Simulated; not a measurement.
# K2OsBr6, a composed functional: a self-consistent calculation at fixed positions

Program: an electronic-structure code (development build), plane waves with its own PAW datasets. The cell is disordered. It was generated, and needn't be a real material.

## Input

Lengths are in Å, energies in eV and positions fractional. Keys for the starting density, mixing and convergence are left out.

```yaml
crystal:
  lattice:
    - [6.729975, -0.00767, -0.276848]
    - [0.138195, 6.277479, 0.602594]
    - [0.174924, 0.370813, 6.527056]
  atoms:
    - { symbol: K, position: [0.283044, 0.549805, 0.750229] }
    - { symbol: K, position: [0.572268, 0.47414, 0.275169] }
    - { symbol: Os, position: [0.139594, 0.183325, 0.15506] }
    - { symbol: Br, position: [0.959554, 0.237774, 0.542507] }
    - { symbol: Br, position: [0.86616, 0.74382, 0.922072] }
    - { symbol: Br, position: [0.493926, 0.94042, 0.964294] }
    - { symbol: Br, position: [0.771027, 0.263965, 0.899614] }
    - { symbol: Br, position: [0.344829, 0.065884, 0.561261] }
    - { symbol: Br, position: [0.122948, 0.717149, 0.267507] }
kpoints:
  mp_grid: { grid: [3, 3, 3], shift: [0.0, 0.0, 0.5] }
magnetization:
  spin_polarized: false
scf:
  occupations: { method: gaussian, width: 0.0302 }
  lower_state_search: "off"
hamiltonian:
  pseudopotentials: { kind: paw }
  xc: { exchange: { slater: 0.37, rpbe: 0.63 }, correlation: pbe }
basis:
  ecutwfc: 420
```

## Result

- Free energy: -30730.7005 eV per cell, -3414.5223 eV per atom (its zero depends on the PAW datasets)
- Energy extrapolated to zero smearing: -30730.6962 eV per cell
- Valence electrons: 76
- k-points at the start of the run: 14
- Spin: not polarised

Electrons near each atom are the smooth valence density's integral over a sphere (radii in Å: K 1.40, Os 1.40, Br 1.40). The spheres may overlap, only waves up to 11 Å⁻¹ are summed, and the values aren't ionic charges.

| Atom | Electrons |
|---|---|
| K 1 | 7.83 |
| K 2 | 7.83 |
| Os 3 | 14.16 |
| Br 4 | 5.99 |
| Br 5 | 6.00 |
| Br 6 | 5.97 |
| Br 7 | 5.96 |
| Br 8 | 6.01 |
| Br 9 | 5.95 |

Long-wave Fourier components of the smooth valence density, as its integral over the cell times exp(-iG·r), in electrons:

| h k l | d, Å | Re | Im |
|---|---|---|---|
| 1 0 0 | 6.734 | 6.03 | -12.5 |
| 0 0 1 | 6.463 | 10.4 | -6.13 |
| 0 1 0 | 6.233 | 0.21 | -11.7 |
| 0 1 1 | 4.873 | -2.38 | 1.55 |
| 1 0 -1 | 4.703 | 6.70 | 8.32 |
| 1 0 1 | 4.623 | -3.37 | -0.30 |
| 1 1 0 | 4.619 | 0.79 | -9.98 |
| 1 -1 0 | 4.531 | 4.99 | 1.79 |
| 0 1 -1 | 4.179 | 8.66 | 2.28 |
| 1 1 1 | 3.952 | -15.7 | -1.86 |
| 1 -1 -1 | 3.944 | 10.6 | 14.7 |
| 1 1 -1 | 3.590 | 5.16 | 1.40 |
| 1 -1 1 | 3.513 | -4.68 | -11.2 |
| 2 0 0 | 3.367 | -2.05 | -5.75 |

This state isn't known to be the ground state.
